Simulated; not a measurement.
# O2S2La2Cu2, PBE +U: a self-consistent calculation at fixed positions

Program: an electronic-structure code (development build), plane waves with its own PAW datasets. The cell is strained, with displaced atoms. It was generated, and needn't be a real material.

## Input

Lengths are in Å, energies in eV and positions fractional. Keys for the starting density, mixing and convergence are left out.

```yaml
crystal:
  lattice:
    - [3.977759, 0.027611, 0.02843]
    - [0.027611, 3.948161, -0.009688]
    - [0.060594, -0.020648, 8.516081]
  atoms:
    - { symbol: O, position: [0.271327, 0.786916, 0.990888] }
    - { symbol: O, position: [0.736481, 0.219762, 0.00554] }
    - { symbol: S, position: [0.225701, 0.225347, 0.668606] }
    - { symbol: S, position: [0.739036, 0.771606, 0.346967] }
    - { symbol: La, position: [0.268772, 0.290961, 0.157784] }
    - { symbol: La, position: [0.786008, 0.753056, 0.858806] }
    - { symbol: Cu, position: [0.205962, 0.806257, 0.49449] }
    - { symbol: Cu, position: [0.772734, 0.227829, 0.499883] }
kpoints:
  mp_grid: { grid: [5, 5, 2], shift: [0.0, 0.5, 0.5] }
magnetization:
  spin_polarized: true
scf:
  occupations: { method: fermi_dirac, width: 0.1487 }
hamiltonian:
  pseudopotentials: { kind: paw }
  xc: pbe
  hubbard:
    projectors: all-electron-ortho-atomic
    sites: [{ species: Cu, l: d, u: 3.19, j: 0.51 }]
basis:
  ecutwfc: 420
```

## Result

- Free energy: -28699.6385 eV per cell, -3587.4548 eV per atom (its zero depends on the PAW datasets)
- Energy extrapolated to zero smearing: -28699.6381 eV per cell
- Valence electrons: 84
- k-points at the start of the run: 25
- Spin: collinear, with every site's spin moment under 0.01 μB

Electrons near each atom are the smooth valence density's integral over a sphere (radii in Å: O 0.95, S 1.32, La 1.40, Cu 1.40). The spheres may overlap, only waves up to 11 Å⁻¹ are summed, and the values aren't ionic charges.

| Atom | Electrons |
|---|---|
| O 1 | 5.73 |
| O 2 | 5.73 |
| S 3 | 5.46 |
| S 4 | 5.52 |
| La 5 | 8.27 |
| La 6 | 8.40 |
| Cu 7 | 18.82 |
| Cu 8 | 18.77 |

Long-wave Fourier components of the smooth valence density, as the integral over the cell of the density times exp(-iG·r), in electrons:

| h k l | d, Å | Re | Im |
|---|---|---|---|
| 0 0 1 | 8.515 | -19.5 | -0.77 |
| 0 0 2 | 4.258 | 36.2 | 2.17 |
| 1 0 0 | 3.977 | 6.57 | 0.41 |
| 0 1 0 | 3.948 | 9.74 | -0.68 |
| 1 0 1 | 3.623 | -9.98 | 1.66 |
| 0 1 -1 | 3.588 | -4.16 | -0.06 |
| 1 0 -1 | 3.584 | -4.74 | -2.24 |
| 0 1 1 | 3.575 | -9.21 | 2.19 |
| 1 0 2 | 2.927 | -5.11 | 2.69 |
| 0 1 -2 | 2.902 | 22.2 | -1.07 |
| 0 1 2 | 2.888 | -4.28 | 1.61 |
| 1 0 -2 | 2.886 | 14.5 | 0.64 |
| 0 0 3 | 2.838 | -21.9 | -0.84 |
| 1 1 0 | 2.822 | 25.1 | 0.12 |

This state isn't known to be the ground state.
